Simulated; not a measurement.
# Mg4F11OK4, PBE: a self-consistent calculation at fixed positions

Program: an electronic-structure code (development build), plane waves with its own PAW datasets. The cell is a crystal's, with a point defect. It was generated, and needn't be a real material.

## Input

Lengths are in Å, energies in eV and positions fractional. Keys for the starting density, mixing and convergence are left out.

```yaml
crystal:
  lattice:
    - [3.95894817, 3.95894817, 0.0]
    - [-3.95894817, 3.95894817, 0.0]
    - [0.0, 0.0, 7.91789633]
  atoms:
    - { symbol: Mg, position: [0.0, 0.0, 0.0] }
    - { symbol: Mg, position: [0.0, 0.0, 0.5] }
    - { symbol: Mg, position: [0.5, 0.5, 0.0] }
    - { symbol: Mg, position: [0.5, 0.5, 0.5] }
    - { symbol: F, position: [0.25, 0.75, 0.0] }
    - { symbol: F, position: [0.25, 0.75, 0.5] }
    - { symbol: F, position: [0.75, 0.25, 0.0] }
    - { symbol: F, position: [0.75, 0.25, 0.5] }
    - { symbol: F, position: [0.25, 0.25, 0.0] }
    - { symbol: F, position: [0.25, 0.25, 0.5] }
    - { symbol: F, position: [0.75, 0.75, 0.0] }
    - { symbol: F, position: [0.75, 0.75, 0.5] }
    - { symbol: F, position: [0.0, 0.0, 0.25] }
    - { symbol: F, position: [0.0, 0.0, 0.75] }
    - { symbol: F, position: [0.5, 0.5, 0.25] }
    - { symbol: O, position: [0.5, 0.5, 0.75], spin: 1.0 }
    - { symbol: K, position: [0.5, 0.0, 0.25] }
    - { symbol: K, position: [0.5, 0.0, 0.75] }
    - { symbol: K, position: [0.0, 0.5, 0.25] }
    - { symbol: K, position: [0.0, 0.5, 0.75] }
kpoints:
  mp_grid: { grid: [3, 3, 3], shift: [0.5, 0.5, 0.0] }
magnetization:
  spin_polarized: true
scf:
  occupations: { method: fermi_dirac, width: 0.0576 }
hamiltonian:
  pseudopotentials: { kind: paw }
  xc: pbe
basis:
  ecutwfc: 420
```

## Result

- Free energy: -23333.7730 eV per cell, -1166.6886 eV per atom (its zero depends on the PAW datasets)
- Energy extrapolated to zero smearing: -23333.7713 eV per cell
- Valence electrons: 159
- k-points at the start of the run: 14 (the crystal's symmetry wasn't imposed)
- Spin: collinear
- Total spin moment of the cell: about 1.0 μB

Electrons near each atom are the smooth valence density's integral over a sphere (radii in Å: Mg 1.40, F 0.96, O 0.95, K 1.40). The spheres may overlap, only waves up to 11 Å⁻¹ are summed, and the values aren't ionic charges. The spin moments are the program's own, from other spheres that don't overlap.

| Atom | Electrons | Spin moment, μB |
|---|---|---|
| Mg 1 | 10.00 | 0.00 |
| Mg 2 | 10.00 | 0.00 |
| Mg 3 | 10.06 | 0.00 |
| Mg 4 | 10.06 | 0.00 |
| F 5 | 6.76 | 0.02 |
| F 6 | 6.76 | 0.02 |
| F 7 | 6.76 | 0.02 |
| F 8 | 6.76 | 0.02 |
| F 9 | 6.77 | 0.00 |
| F 10 | 6.77 | 0.00 |
| F 11 | 6.77 | 0.00 |
| F 12 | 6.77 | 0.00 |
| F 13 | 6.77 | 0.00 |
| F 14 | 6.77 | 0.00 |
| F 15 | 6.77 | 0.00 |
| O 16 | 5.49 | 0.75 |
| K 17 | 7.87 | 0.00 |
| K 18 | 7.88 | 0.01 |
| K 19 | 7.87 | 0.00 |
| K 20 | 7.88 | 0.01 |

Long-wave Fourier components of the smooth valence density, as its integral over the cell times exp(-iG·r), in electrons:

| h k l | d, Å | Re | Im |
|---|---|---|---|
| 0 0 1 | 7.918 | 0.00 | -1.02 |
| 0 1 0 | 5.599 | 1.02 | 0.00 |
| 1 0 0 | 5.599 | 1.02 | 0.00 |
| 0 1 1 | 4.571 | 0.00 | 1.05 |
| 0 1 -1 | 4.571 | 0.00 | -1.05 |
| 1 0 1 | 4.571 | 0.00 | 1.05 |
| 1 0 -1 | 4.571 | 0.00 | -1.05 |
| 1 -1 0 | 3.959 | 30.4 | 0.00 |
| 1 1 0 | 3.959 | 30.1 | 0.00 |
| 0 0 2 | 3.959 | 32.4 | 0.00 |
| 1 -1 1 | 3.541 | 0.00 | -0.98 |
| 1 -1 -1 | 3.541 | 0.00 | 0.98 |
| 1 1 1 | 3.541 | 0.00 | -1.14 |
| 1 1 -1 | 3.541 | 0.00 | 1.14 |

This state isn't known to be the ground state.
